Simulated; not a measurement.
# KBr2CO, r2SCAN: a self-consistent calculation at fixed positions

Program: an electronic-structure code (development build), plane waves with its own PAW datasets. The system is an isolated atom, molecule or cluster in a periodic box.

## Input

Lengths are in Å, energies in eV and positions fractional. Keys for the starting density, mixing and convergence are left out.

```yaml
crystal:
  lattice:
    - [12.689104, 0.0, 0.0]
    - [0.0, 12.825245, 0.0]
    - [0.0, 0.0, 13.550361]
  atoms:
    - { symbol: K, position: [0.492195365, 0.464374925, 0.476034496] }
    - { symbol: Br, position: [0.444190527, 0.443632237, 0.678671516] }
    - { symbol: Br, position: [0.656861741, 0.339495825, 0.367895017] }
    - { symbol: C, position: [0.397225949, 0.600870523, 0.361541293] }
    - { symbol: O, position: [0.343138259, 0.660504175, 0.321328484] }
kpoints:
  mp_grid: { grid: [1, 1, 1], shift: [0.0, 0.0, 0.0] }
magnetization:
  spin_polarized: false
scf:
  occupations: { method: gaussian, width: 0.0244 }
  lower_state_search: "off"
hamiltonian:
  pseudopotentials: { kind: paw }
  xc: r2scan
total_charge: 1
basis:
  ecutwfc: 500
```

## Result

- Free energy: -7939.6931 eV per cell, -1587.9386 eV per atom (its zero depends on the PAW datasets)
- Energy extrapolated to zero smearing: -7939.6709 eV per cell
- Valence electrons: 32
- k-points at the start of the run: 1
- Spin: not polarised

Electrons near each atom are the smooth valence density's integral over a sphere (radii in Å: K 1.40, Br 1.40, C 1.06, O 0.95). The spheres may overlap, only waves up to 11 Å⁻¹ are summed, and the values aren't ionic charges.

| Atom | Electrons |
|---|---|
| K 1 | 7.87 |
| Br 2 | 5.75 |
| Br 3 | 5.72 |
| C 4 | 4.59 |
| O 5 | 5.91 |

Long-wave Fourier components of the smooth valence density, as its integral over the cell times exp(-iG·r), in electrons:

| h k l | d, Å | Re | Im |
|---|---|---|---|
| 0 0 1 | 13.550 | -20.4 | -8.32 |
| 0 1 0 | 12.825 | -23.7 | -2.41 |
| 1 0 0 | 12.689 | -24.1 | -4.36 |
| 0 1 1 | 9.315 | 19.6 | 6.11 |
| 0 1 -1 | 9.315 | 11.8 | -0.59 |
| 1 0 1 | 9.262 | 15.7 | 4.84 |
| 1 0 -1 | 9.262 | 16.3 | -2.24 |
| 1 1 0 | 9.020 | 28.0 | 6.22 |
| 1 -1 0 | 9.020 | 10.1 | 1.62 |
| 1 1 1 | 7.509 | -21.2 | -13.0 |
| 1 1 -1 | 7.509 | -14.9 | 5.40 |
| 1 -1 1 | 7.509 | -5.08 | 7.95 |
| 1 -1 -1 | 7.509 | -11.1 | -6.72 |
| 0 0 2 | 6.775 | -0.94 | 11.2 |

This state isn't known to be the ground state.
